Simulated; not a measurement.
# Ir6Sn5B, a composed functional: a self-consistent calculation at fixed positions

Program: an electronic-structure code (development build), plane waves with its own PAW datasets. The cell is a crystal's, with a point defect. It was generated, and needn't be a real material.

## Input

Lengths are in Å, energies in eV and positions fractional. Keys for the starting density, mixing and convergence are left out.

```yaml
crystal:
  lattice:
    - [6.635357, -0.000584, 0.05088]
    - [-3.318184, 5.99892, 0.068332]
    - [0.043176, 0.091883, 5.528604]
  atoms:
    - { symbol: Ir, position: [0.259986, 0.01497, 0.226637] }
    - { symbol: Ir, position: [0.805372, 0.799854, 0.759934] }
    - { symbol: Ir, position: [0.991479, 0.270695, 0.24971] }
    - { symbol: Ir, position: [0.256762, 0.989065, 0.734438] }
    - { symbol: Ir, position: [0.773619, 0.789512, 0.226026] }
    - { symbol: Ir, position: [0.012133, 0.288908, 0.793684] }
    - { symbol: Sn, position: [0.333966, 0.644232, 0.51472] }
    - { symbol: Sn, position: [0.704814, 0.373108, 0.492788] }
    - { symbol: Sn, position: [0.016702, 0.614866, 0.029216] }
    - { symbol: Sn, position: [0.591852, 0.952159, 0.016499] }
    - { symbol: Sn, position: [0.402866, 0.394729, 0.973016] }
    - { symbol: B, position: [0.99442, 0.010738, 0.028521] }
kpoints:
  mp_grid: { grid: [3, 3, 3], shift: [0.0, 0.5, 0.0] }
magnetization:
  spin_polarized: false
scf:
  occupations: { method: fermi_dirac }
  lower_state_search: "off"
hamiltonian:
  pseudopotentials: { kind: paw }
  xc:
    exchange: { pbe: { weight: 1.0, kappa: 1.166, mu: 0.1482 } }
    correlation: pbe
basis:
  ecutwfc: 420
```

## Result

- Free energy: -100942.4082 eV per cell, -8411.8674 eV per atom (its zero depends on the PAW datasets)
- Energy extrapolated to zero smearing: -100942.2873 eV per cell
- Valence electrons: 175
- k-points at the start of the run: 14
- Spin: not polarised

Electrons near each atom are the smooth valence density's integral over a sphere (radii in Å: Ir 1.40, Sn 1.40, B 1.15). The spheres may overlap, only waves up to 11 Å⁻¹ are summed, and the values aren't ionic charges.

| Atom | Electrons |
|---|---|
| Ir 1 | 16.12 |
| Ir 2 | 16.18 |
| Ir 3 | 16.18 |
| Ir 4 | 15.94 |
| Ir 5 | 16.57 |
| Ir 6 | 16.21 |
| Sn 7 | 12.16 |
| Sn 8 | 12.16 |
| Sn 9 | 12.58 |
| Sn 10 | 12.71 |
| Sn 11 | 12.38 |
| B 12 | 3.93 |

Long-wave Fourier components of the smooth valence density, as its integral over the cell times exp(-iG·r), in electrons:

| h k l | d, Å | Re | Im |
|---|---|---|---|
| 0 1 0 | 5.996 | 12.0 | 3.74 |
| 1 -1 0 | 5.807 | 9.73 | 3.19 |
| 1 0 0 | 5.804 | 20.2 | -1.67 |
| 0 0 1 | 5.526 | 21.2 | -1.54 |
| 0 1 1 | 4.130 | 8.76 | -0.35 |
| 1 0 1 | 4.062 | 11.8 | -1.26 |
| 1 -1 -1 | 4.007 | 7.46 | 1.94 |
| 0 1 -1 | 4.000 | 10.9 | 3.56 |
| 1 -1 1 | 3.999 | 8.86 | 5.97 |
| 1 0 -1 | 3.945 | 2.11 | 0.43 |
| 1 -2 0 | 3.425 | -3.86 | -28.3 |
| 1 1 0 | 3.423 | -18.8 | -18.1 |
| 2 -1 0 | 3.317 | -16.0 | 23.6 |
| 0 2 0 | 2.998 | -6.63 | 22.0 |

This state isn't known to be the ground state.
